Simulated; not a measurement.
# Ag2Sb2Tb2, LDA +U: a self-consistent calculation at fixed positions

Program: an electronic-structure code (development build), plane waves with its own PAW datasets. The cell is a known structure type with other elements put in, then strained and with its atoms displaced. It was generated, and needn't be a real material.

## Input

Lengths are in Å, energies in eV and positions fractional. Keys for the starting density, mixing and convergence are left out.

```yaml
crystal:
  lattice:
    - [2.366049, 4.095776, 0.001933]
    - [-2.370845, 4.098545, -0.00254]
    - [0.008486, -0.000664, 8.964173]
  atoms:
    - { symbol: Ag, position: [0.947804, 0.027482, 0.992228] }
    - { symbol: Ag, position: [0.982262, 0.980114, 0.519792] }
    - { symbol: Sb, position: [0.307929, 0.356907, 0.745676] }
    - { symbol: Sb, position: [0.634671, 0.690375, 0.271428] }
    - { symbol: Tb, position: [0.255837, 0.429975, 0.254292] }
    - { symbol: Tb, position: [0.658002, 0.64448, 0.758181] }
kpoints:
  mp_grid: { grid: [5, 5, 2], shift: [0.0, 0.0, 0.5] }
magnetization:
  spin_polarized: false
scf:
  occupations: { method: fermi_dirac, width: 0.0466 }
hamiltonian:
  pseudopotentials: { kind: paw }
  xc: lda
  hubbard:
    projectors: all-electron-ortho-atomic
    sites: [{ species: Tb, l: f, u_eff: 3.36 }]
basis:
  ecutwfc: 420
```

## Result

- Free energy: -47040.1577 eV per cell, -7840.0263 eV per atom (its zero depends on the PAW datasets)
- Energy extrapolated to zero smearing: -47040.1213 eV per cell
- Valence electrons: 106
- k-points at the start of the run: 25
- Spin: not polarised

Electrons near each atom are the smooth valence density's integral over a sphere (radii in Å: Ag 1.40, Sb 1.40, Tb 1.40). The spheres may overlap, only waves up to 11 Å⁻¹ are summed, and the values aren't ionic charges.

| Atom | Electrons |
|---|---|
| Ag 1 | 17.90 |
| Ag 2 | 17.88 |
| Sb 3 | 13.37 |
| Sb 4 | 13.39 |
| Tb 5 | 17.04 |
| Tb 6 | 17.02 |

Eigenvalues of the Hubbard occupation matrices (for one spin):

- Tb 5 4f: 0.02 0.02 0.24 0.99 0.99 1.00 1.00
- Tb 6 4f: 0.02 0.02 0.25 0.99 0.99 1.00 1.00

Long-wave Fourier components of the smooth valence density, as its integral over the cell times exp(-iG·r), in electrons:

| h k l | d, Å | Re | Im |
|---|---|---|---|
| 0 0 1 | 8.964 | -1.71 | 3.22 |
| 0 0 2 | 4.482 | -21.5 | 2.46 |
| 0 1 0 | 4.103 | -2.50 | 6.06 |
| 1 0 0 | 4.099 | 9.91 | 2.26 |
| 1 1 0 | 4.097 | 8.95 | 5.16 |
| 0 1 -1 | 3.733 | -0.96 | -8.30 |
| 1 0 1 | 3.730 | -7.32 | 1.98 |
| 0 1 1 | 3.728 | 2.18 | -1.05 |
| 1 1 -1 | 3.727 | -5.12 | -3.86 |
| 1 1 1 | 3.726 | 7.18 | 1.64 |
| 1 0 -1 | 3.725 | 7.50 | 4.44 |
| 0 1 -2 | 3.029 | 54.0 | -2.08 |
| 1 0 2 | 3.027 | 37.2 | 5.26 |
| 1 1 -2 | 3.024 | 37.6 | 8.38 |

This state isn't known to be the ground state.
